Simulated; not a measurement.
# HEr2O6Co, r2SCAN: a self-consistent calculation at fixed positions

Program: an electronic-structure code (development build), plane waves with its own PAW datasets. The cell is a known structure type with other elements put in, at an estimated volume. It was generated, and needn't be a real material.

## Input

Lengths are in Å, energies in eV and positions fractional. Keys for the starting density, mixing and convergence are left out.

```yaml
crystal:
  lattice:
    - [0.0, 3.6805951, 3.6805951]
    - [3.6805951, 0.0, 3.6805951]
    - [3.6805951, 3.6805951, 0.0]
  atoms:
    - { symbol: H, position: [0.0, 0.0, 0.0] }
    - { symbol: Er, position: [0.25, 0.25, 0.25] }
    - { symbol: Er, position: [0.75, 0.75, 0.75] }
    - { symbol: O, position: [0.75, 0.25, 0.25] }
    - { symbol: O, position: [0.25, 0.75, 0.25] }
    - { symbol: O, position: [0.25, 0.75, 0.75] }
    - { symbol: O, position: [0.75, 0.25, 0.75] }
    - { symbol: O, position: [0.25, 0.25, 0.75] }
    - { symbol: O, position: [0.75, 0.75, 0.25] }
    - { symbol: Co, position: [0.5, 0.5, 0.5] }
kpoints:
  mp_grid: { grid: [4, 4, 4], shift: [0.0, 0.0, 0.0] }
magnetization:
  spin_polarized: false
scf:
  occupations: { method: fermi_dirac, width: 0.0378 }
  lower_state_search: standard
hamiltonian:
  pseudopotentials: { kind: paw }
  xc: r2scan
basis:
  ecutwfc: 500
```

## Result

- Free energy: -32753.6134 eV per cell, -3275.3613 eV per atom (its zero depends on the PAW datasets)
- Energy extrapolated to zero smearing: -32753.5514 eV per cell
- Valence electrons: 98
- k-points at the start of the run: 36 (the crystal's symmetry wasn't imposed)
- Spin: not polarised

Electrons near each atom are the smooth valence density's integral over a sphere (radii in Å: H 0.66, Er 1.40, O 0.95, Co 1.39). The spheres may overlap, only waves up to 11 Å⁻¹ are summed, and the values aren't ionic charges.

| Atom | Electrons |
|---|---|
| H 1 | 0.30 |
| Er 2 | 19.71 |
| Er 3 | 19.71 |
| O 4 | 5.64 |
| O 5 | 5.64 |
| O 6 | 5.64 |
| O 7 | 5.64 |
| O 8 | 5.64 |
| O 9 | 5.64 |
| Co 10 | 18.67 |

Long-wave Fourier components of the smooth valence density, as its integral over the cell times exp(-iG·r), in electrons:

| h k l | d, Å | Re | Im |
|---|---|---|---|
| 0 0 1 | 4.250 | -13.6 | 0.00 |
| 0 1 0 | 4.250 | -13.6 | 0.00 |
| 1 0 0 | 4.250 | -13.6 | 0.00 |
| 1 1 1 | 4.250 | -13.6 | 0.00 |
| 0 1 1 | 3.681 | -8.30 | 0.00 |
| 1 0 1 | 3.681 | -8.30 | 0.00 |
| 1 1 0 | 3.681 | -8.30 | 0.00 |
| 0 1 -1 | 2.603 | 29.8 | 0.00 |
| 1 0 -1 | 2.603 | 29.8 | 0.00 |
| 1 1 2 | 2.603 | 29.8 | 0.00 |
| 1 2 1 | 2.603 | 29.8 | 0.00 |
| 1 -1 0 | 2.603 | 29.8 | 0.00 |
| 2 1 1 | 2.603 | 29.8 | 0.00 |
| 0 1 2 | 2.220 | -10.1 | 0.00 |

This state isn't known to be the ground state.
